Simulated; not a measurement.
# Mo2Al2B2, r2SCAN: a self-consistent calculation at fixed positions

Program: an electronic-structure code (development build), plane waves with its own PAW datasets. The cell is strained, with displaced atoms. It was generated, and needn't be a real material.

## Input

Lengths are in Å, energies in eV and positions fractional. Keys for the starting density, mixing and convergence are left out.

```yaml
crystal:
  lattice:
    - [3.215871, -0.049564, -0.004958]
    - [1.715795, -6.955903, 0.079579]
    - [0.004795, 0.03647, -3.0315]
  atoms:
    - { symbol: Mo, position: [0.368506, 0.180255, 0.803956] }
    - { symbol: Mo, position: [0.565915, 0.820963, 0.276538] }
    - { symbol: Al, position: [0.196758, 0.579897, 0.731183] }
    - { symbol: Al, position: [0.8232, 0.39635, 0.270044] }
    - { symbol: B, position: [0.953131, 0.050602, 0.234813] }
    - { symbol: B, position: [0.01741, 0.944774, 0.757627] }
kpoints:
  mp_grid: { grid: [6, 3, 6], shift: [0.0, 0.0, 0.0] }
magnetization:
  spin_polarized: false
scf:
  occupations: { method: fermi_dirac }
  lower_state_search: "off"
hamiltonian:
  pseudopotentials: { kind: paw }
  xc: r2scan
basis:
  ecutwfc: 500
```

## Result

- Free energy: -11331.0723 eV per cell, -1888.5120 eV per atom (its zero depends on the PAW datasets)
- Energy extrapolated to zero smearing: -11331.0493 eV per cell
- Valence electrons: 40
- k-points at the start of the run: 56
- Spin: not polarised

Electrons near each atom are the smooth valence density's integral over a sphere (radii in Å: Mo 1.40, Al 1.40, B 1.15). The spheres may overlap, only waves up to 11 Å⁻¹ are summed, and the values aren't ionic charges.

| Atom | Electrons |
|---|---|
| Mo 1 | 13.13 |
| Mo 2 | 13.01 |
| Al 3 | 2.56 |
| Al 4 | 2.74 |
| B 5 | 3.56 |
| B 6 | 3.52 |

Long-wave Fourier components of the smooth valence density, as the integral over the cell of the density times exp(-iG·r), in electrons:

| h k l | d, Å | Re | Im |
|---|---|---|---|
| 0 1 0 | 6.927 | 11.7 | -0.26 |
| 0 2 0 | 3.464 | -7.88 | 0.29 |
| 1 1 0 | 3.153 | -10.8 | -2.59 |
| 1 0 0 | 3.110 | -9.42 | -2.48 |
| 0 0 1 | 3.031 | 1.40 | -0.33 |
| 0 1 -1 | 2.801 | -10.5 | -3.08 |
| 0 1 1 | 2.753 | 11.8 | -3.44 |
| 1 2 0 | 2.678 | 2.63 | 0.44 |
| 1 -1 0 | 2.601 | 3.83 | 0.70 |
| 0 3 0 | 2.309 | -9.62 | 0.18 |
| 0 2 -1 | 2.308 | -7.68 | -2.20 |
| 0 2 1 | 2.254 | 6.41 | -2.01 |
| 1 1 -1 | 2.187 | 3.92 | 1.85 |
| 1 1 1 | 2.183 | -5.57 | 0.24 |

This state isn't known to be the ground state.
